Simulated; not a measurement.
# Be, r2SCAN: a self-consistent calculation at fixed positions

Program: an electronic-structure code (development build), plane waves with its own PAW datasets. The system is an isolated atom, molecule or cluster in a periodic box.

## Input

Lengths are in Å, energies in eV and positions fractional. Keys for the starting density, mixing and convergence are left out.

```yaml
crystal:
  lattice:
    - [8.771095, 0.0, 0.0]
    - [0.0, 8.771095, 0.0]
    - [0.0, 0.0, 8.771095]
  atoms:
    - { symbol: Be, position: [0.5, 0.5, 0.5], spin: 1.0 }
kpoints:
  mp_grid: { grid: [1, 1, 1], shift: [0.0, 0.0, 0.0] }
magnetization:
  spin_polarized: true
scf:
  occupations: { method: gaussian, width: 0.0165 }
hamiltonian:
  pseudopotentials: { kind: paw }
  xc: r2scan
basis:
  ecutwfc: 500
total_charge: 1
```

## Result

- Free energy: -83.1456 eV per cell, -83.1456 eV per atom (its zero depends on the PAW datasets)
- Energy extrapolated to zero smearing: -83.1456 eV per cell
- Valence electrons: 1
- k-points at the start of the run: 1
- Spin: collinear
- Total spin moment of the cell: about 1.0 μB

Electrons near each atom are the smooth valence density's integral over a sphere (radii in Å: Be 1.31). The spheres may overlap, only waves up to 11 Å⁻¹ are summed, and the values aren't ionic charges. The spin moments are the program's own, from other spheres that don't overlap.

| Atom | Electrons | Spin moment, μB |
|---|---|---|
| Be 1 | 0.64 | 1.00 |

Long-wave Fourier components of the smooth valence density, as its integral over the cell times exp(-iG·r), in electrons:

| h k l | d, Å | Re | Im |
|---|---|---|---|
| 0 0 1 | 8.771 | -0.87 | 0.00 |
| 0 1 0 | 8.771 | -0.87 | 0.00 |
| 1 0 0 | 8.771 | -0.87 | 0.00 |
| 0 1 1 | 6.202 | 0.75 | 0.00 |
| 0 1 -1 | 6.202 | 0.75 | 0.00 |
| 1 0 1 | 6.202 | 0.75 | 0.00 |
| 1 0 -1 | 6.202 | 0.75 | 0.00 |
| 1 1 0 | 6.202 | 0.75 | 0.00 |
| 1 -1 0 | 6.202 | 0.75 | 0.00 |
| 1 1 1 | 5.064 | -0.65 | 0.00 |
| 1 1 -1 | 5.064 | -0.65 | 0.00 |
| 1 -1 1 | 5.064 | -0.65 | 0.00 |
| 1 -1 -1 | 5.064 | -0.65 | 0.00 |
| 0 0 2 | 4.386 | 0.56 | 0.00 |

This state isn't known to be the ground state.
